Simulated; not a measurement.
# GeI2, PBEsol: a self-consistent calculation at fixed positions

Program: an electronic-structure code (development build), plane waves with its own PAW datasets. The cell is strained, with displaced atoms. It was generated, and needn't be a real material.

## Input

Lengths are in Å, energies in eV and positions fractional. Keys for the starting density, mixing and convergence are left out.

```yaml
crystal:
  lattice:
    - [2.036383, 3.581458, 0.008083]
    - [-2.100006, 3.61819, 0.005256]
    - [0.00458, 0.012474, 6.691414]
  atoms:
    - { symbol: Ge, position: [0.00855, 0.994476, 0.007183] }
    - { symbol: I, position: [0.349453, 0.334672, 0.26067] }
    - { symbol: I, position: [0.325853, 0.332549, 0.74953] }
kpoints:
  mp_grid: { grid: [5, 5, 3], shift: [0.5, 0.5, 0.0] }
magnetization:
  spin_polarized: false
scf:
  occupations: { method: methfessel_paxton, width: 0.0472 }
  lower_state_search: "off"
hamiltonian:
  pseudopotentials: { kind: paw }
  xc: pbesol
basis:
  ecutwfc: 420
```

## Result

- Free energy: -19118.1213 eV per cell, -6372.7071 eV per atom (its zero depends on the PAW datasets)
- Energy extrapolated to zero smearing: -19118.1213 eV per cell
- Valence electrons: 48
- k-points at the start of the run: 38
- Spin: not polarised

Electrons near each atom are the smooth valence density's integral over a sphere (radii in Å: Ge 1.40, I 1.40). The spheres may overlap, only waves up to 11 Å⁻¹ are summed, and the values aren't ionic charges.

| Atom | Electrons |
|---|---|
| Ge 1 | 12.56 |
| I 2 | 15.10 |
| I 3 | 15.11 |

Long-wave Fourier components of the smooth valence density, as its integral over the cell times exp(-iG·r), in electrons:

| h k l | d, Å | Re | Im |
|---|---|---|---|
| 0 0 1 | 6.691 | 11.6 | -0.53 |
| 0 1 0 | 3.614 | -1.18 | -19.8 |
| 1 1 0 | 3.599 | -0.50 | 20.2 |
| 1 0 0 | 3.559 | -1.61 | -20.2 |
| 0 0 2 | 3.346 | -11.9 | 0.50 |
| 0 1 1 | 3.181 | 10.3 | 0.59 |
| 0 1 -1 | 3.179 | 10.1 | 1.26 |
| 1 1 1 | 3.175 | 10.9 | -2.78 |
| 1 1 -1 | 3.165 | 9.36 | 1.16 |
| 1 0 1 | 3.146 | 11.0 | 0.89 |
| 1 0 -1 | 3.138 | 9.40 | -0.87 |
| 0 1 2 | 2.456 | 17.7 | 13.3 |
| 1 1 2 | 2.455 | 15.3 | -15.8 |
| 0 1 -2 | 2.454 | 15.8 | 15.9 |

This state isn't known to be the ground state.
